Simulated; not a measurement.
# Al3Y3Ge2NiPb2F2Br2, r2SCAN: a self-consistent calculation at fixed positions

Program: an electronic-structure code (development build), plane waves with its own PAW datasets. The cell is a stack of two films. It was generated, and needn't be a real material.

## Input

Lengths are in Å, energies in eV and positions fractional. Keys for the starting density, mixing and convergence are left out.

```yaml
crystal:
  lattice:
    - [6.363494, 0.048631, 0.040165]
    - [0.054979, 6.95997, 0.051998]
    - [0.050937, 0.058329, 7.989237]
  atoms:
    - { symbol: Al, position: [0.825224, 0.746548, 0.400209] }
    - { symbol: Al, position: [0.377047, 0.495098, 0.387607] }
    - { symbol: Al, position: [0.611663, 0.959029, 0.397093] }
    - { symbol: "Y", position: [0.208371, 0.734318, 0.132584] }
    - { symbol: "Y", position: [0.014836, 0.133914, 0.120232] }
    - { symbol: "Y", position: [0.605179, 0.323965, 0.127918] }
    - { symbol: Ge, position: [0.93881, 0.39532, 0.397028] }
    - { symbol: Ge, position: [0.282716, 0.05048, 0.395058] }
    - { symbol: Ni, position: [0.614789, 0.734294, 0.134363] }
    - { symbol: Pb, position: [0.244576, 0.006593, 0.682018] }
    - { symbol: Pb, position: [0.744864, 0.61056, 0.668611] }
    - { symbol: F, position: [0.490412, 0.810643, 0.857614] }
    - { symbol: F, position: [0.010342, 0.814221, 0.844958] }
    - { symbol: Br, position: [0.248566, 0.459658, 0.694074] }
    - { symbol: Br, position: [0.759534, 0.158499, 0.672717] }
kpoints:
  mp_grid: { grid: [3, 3, 3], shift: [0.5, 0.0, 0.5] }
magnetization:
  spin_polarized: false
scf:
  occupations: { method: methfessel_paxton, width: 0.2579 }
  lower_state_search: "off"
hamiltonian:
  pseudopotentials: { kind: paw }
  xc: r2scan
basis:
  ecutwfc: 500
```

## Result

- Free energy: -58694.0549 eV per cell, -3912.9370 eV per atom (its zero depends on the PAW datasets)
- Energy extrapolated to zero smearing: -58694.0538 eV per cell
- Valence electrons: 144
- k-points at the start of the run: 14
- Spin: not polarised

Electrons near each atom are the smooth valence density's integral over a sphere (radii in Å: Al 1.40, Y 1.40, Ge 1.40, Ni 1.38, Pb 1.40, F 0.96, Br 1.40). The spheres may overlap, only waves up to 11 Å⁻¹ are summed, and the values aren't ionic charges.

| Atom | Electrons |
|---|---|
| Al 1 | 2.62 |
| Al 2 | 1.94 |
| Al 3 | 2.54 |
| Y 4 | 8.87 |
| Y 5 | 8.92 |
| Y 6 | 8.89 |
| Ge 7 | 12.85 |
| Ge 8 | 13.41 |
| Ni 9 | 17.43 |
| Pb 10 | 12.02 |
| Pb 11 | 12.02 |
| F 12 | 6.66 |
| F 13 | 6.68 |
| Br 14 | 6.12 |
| Br 15 | 6.09 |

Long-wave Fourier components of the smooth valence density, as its integral over the cell times exp(-iG·r), in electrons:

| h k l | d, Å | Re | Im |
|---|---|---|---|
| 0 0 1 | 7.988 | -3.39 | -9.47 |
| 0 1 0 | 6.959 | 6.80 | 15.1 |
| 1 0 0 | 6.362 | -1.10 | 0.50 |
| 0 1 1 | 5.285 | -5.88 | 24.4 |
| 0 1 -1 | 5.209 | 8.33 | 16.5 |
| 1 0 1 | 5.007 | -8.61 | 10.5 |
| 1 0 -1 | 4.947 | -14.4 | 4.16 |
| 1 1 0 | 4.732 | -6.88 | -43.2 |
| 1 -1 0 | 4.660 | 4.20 | -10.4 |
| 1 1 1 | 4.106 | 7.50 | 9.75 |
| 1 1 -1 | 4.037 | 28.0 | 9.99 |
| 1 -1 -1 | 4.026 | -0.73 | 12.6 |
| 1 -1 1 | 4.024 | 19.8 | 18.2 |
| 0 0 2 | 3.994 | -17.0 | -20.4 |

This state isn't known to be the ground state.
